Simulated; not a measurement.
# Ca3P2F8, a composed functional: a self-consistent calculation at fixed positions

Program: an electronic-structure code (development build), plane waves with its own PAW datasets. The cell is disordered. It was generated, and needn't be a real material.

## Input

Lengths are in Å, energies in eV and positions fractional. Keys for the starting density, mixing and convergence are left out.

```yaml
crystal:
  lattice:
    - [5.745358, 0.224271, 0.897744]
    - [-1.430003, 5.987956, -0.408986]
    - [-0.308572, -0.439282, 5.011561]
  atoms:
    - { symbol: Ca, position: [0.971882, 0.535664, 0.163377] }
    - { symbol: Ca, position: [0.265416, 0.252608, 0.53926] }
    - { symbol: Ca, position: [0.544954, 0.847525, 0.180031] }
    - { symbol: P, position: [0.79069, 0.023333, 0.672355] }
    - { symbol: P, position: [0.552433, 0.24701, 0.973509] }
    - { symbol: F, position: [0.551827, 0.528081, 0.823383] }
    - { symbol: F, position: [0.709891, 0.314195, 0.532426] }
    - { symbol: F, position: [0.016215, 0.944628, 0.256982] }
    - { symbol: F, position: [0.604243, 0.696902, 0.589079] }
    - { symbol: F, position: [0.296225, 0.634973, 0.806514] }
    - { symbol: F, position: [0.18081, 0.887025, 0.963522] }
    - { symbol: F, position: [0.877933, 0.161204, 0.316834] }
    - { symbol: F, position: [0.431367, 0.900399, 0.709437] }
kpoints:
  mp_grid: { grid: [3, 3, 4], shift: [0.5, 0.0, 0.5] }
magnetization:
  spin_polarized: false
scf:
  occupations: { method: fermi_dirac }
  lower_state_search: "off"
hamiltonian:
  pseudopotentials: { kind: paw }
  xc: { exchange: { slater: 0.63, pbe: 0.37 }, correlation: pbe }
basis:
  ecutwfc: 420
```

## Result

- Free energy: -13114.8878 eV per cell, -1008.8375 eV per atom (its zero depends on the PAW datasets)
- Energy extrapolated to zero smearing: -13114.7786 eV per cell
- Valence electrons: 96
- k-points at the start of the run: 18
- Spin: not polarised

Electrons near each atom are the smooth valence density's integral over a sphere (radii in Å: Ca 1.40, P 1.39, F 0.96). The spheres may overlap, only waves up to 11 Å⁻¹ are summed, and the values aren't ionic charges.

| Atom | Electrons |
|---|---|
| Ca 1 | 8.39 |
| Ca 2 | 8.43 |
| Ca 3 | 8.47 |
| P 4 | 4.43 |
| P 5 | 4.49 |
| F 6 | 6.74 |
| F 7 | 6.70 |
| F 8 | 6.71 |
| F 9 | 6.74 |
| F 10 | 6.74 |
| F 11 | 6.66 |
| F 12 | 6.78 |
| F 13 | 6.71 |

Long-wave Fourier components of the smooth valence density, as its integral over the cell times exp(-iG·r), in electrons:

| h k l | d, Å | Re | Im |
|---|---|---|---|
| 0 1 0 | 5.999 | 4.90 | 6.90 |
| 1 0 0 | 5.688 | -10.1 | 1.75 |
| 0 0 1 | 4.983 | -3.09 | 3.87 |
| 1 -1 0 | 4.591 | -2.91 | 5.94 |
| 0 1 -1 | 4.084 | 4.18 | 23.9 |
| 1 0 1 | 3.873 | 12.4 | -32.7 |
| 1 1 0 | 3.781 | 12.5 | -12.9 |
| 1 -1 1 | 3.649 | -9.54 | -5.04 |
| 1 0 -1 | 3.635 | -6.63 | 14.5 |
| 0 1 1 | 3.623 | -6.41 | 5.19 |
| 1 -1 -1 | 3.157 | -8.06 | -8.36 |
| 1 1 -1 | 3.062 | 0.71 | -2.25 |
| 0 2 0 | 2.999 | -1.99 | 4.85 |
| 1 1 1 | 2.964 | 7.45 | 8.75 |

This state isn't known to be the ground state.
